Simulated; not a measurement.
# FeGe2S3Se, a composed functional: a self-consistent calculation at fixed positions

Program: an electronic-structure code (development build), plane waves with its own PAW datasets. The cell is a crystal's, with a point defect. It was generated, and needn't be a real material.

## Input

Lengths are in Å, energies in eV and positions fractional. Keys for the starting density, mixing and convergence are left out.

```yaml
crystal:
  lattice:
    - [3.795092, 0.00976, 0.027399]
    - [-1.889094, 3.281808, -0.020314]
    - [0.090399, -0.025201, 12.24614]
  atoms:
    - { symbol: Fe, position: [0.977416, 0.050691, 0.49728] }
    - { symbol: Ge, position: [0.336041, 0.692946, 0.203873] }
    - { symbol: Ge, position: [0.617788, 0.313715, 0.773794] }
    - { symbol: S, position: [0.361476, 0.692653, 0.87413] }
    - { symbol: S, position: [0.675383, 0.378838, 0.142736] }
    - { symbol: Se, position: [0.354056, 0.676459, 0.387022] }
    - { symbol: S, position: [0.63418, 0.305687, 0.620132] }
kpoints:
  mp_grid: { grid: [6, 6, 2], shift: [0.0, 0.5, 0.0] }
magnetization:
  spin_polarized: false
scf:
  occupations: { method: gaussian, width: 0.2292 }
  lower_state_search: "off"
hamiltonian:
  pseudopotentials: { kind: paw }
  xc: { exchange: { b88: 0.47, pbe: 0.53 }, correlation: lda }
basis:
  ecutwfc: 420
```

## Result

- Free energy: -21454.2982 eV per cell, -3064.8997 eV per atom (its zero depends on the PAW datasets)
- Energy extrapolated to zero smearing: -21454.2163 eV per cell
- Valence electrons: 78
- k-points at the start of the run: 36
- Spin: not polarised

Electrons near each atom are the smooth valence density's integral over a sphere (radii in Å: Fe 1.40, Ge 1.40, S 1.32, Se 1.40). The spheres may overlap, only waves up to 11 Å⁻¹ are summed, and the values aren't ionic charges.

| Atom | Electrons |
|---|---|
| Fe 1 | 15.37 |
| Ge 2 | 13.27 |
| Ge 3 | 13.44 |
| S 4 | 5.25 |
| S 5 | 5.46 |
| Se 6 | 15.22 |
| S 7 | 5.77 |

Long-wave Fourier components of the smooth valence density, as its integral over the cell times exp(-iG·r), in electrons:

| h k l | d, Å | Re | Im |
|---|---|---|---|
| 0 0 1 | 12.245 | -18.1 | -6.49 |
| 0 0 2 | 6.122 | -6.35 | 6.81 |
| 0 0 3 | 4.082 | -23.3 | -10.4 |
| 1 0 0 | 3.294 | -13.2 | -6.55 |
| 0 1 0 | 3.287 | -5.59 | 4.60 |
| 1 -1 0 | 3.279 | -7.83 | 11.1 |
| 1 0 1 | 3.189 | -28.3 | 2.52 |
| 1 -1 1 | 3.179 | 11.6 | -5.88 |
| 0 1 -1 | 3.178 | -33.1 | -2.83 |
| 1 0 -1 | 3.172 | 8.70 | 1.92 |
| 0 1 1 | 3.171 | 12.5 | 2.81 |
| 1 -1 -1 | 3.156 | -30.6 | -14.6 |
| 0 0 4 | 3.061 | 4.92 | 8.45 |
| 1 0 2 | 2.914 | 29.2 | -3.54 |

This state isn't known to be the ground state.
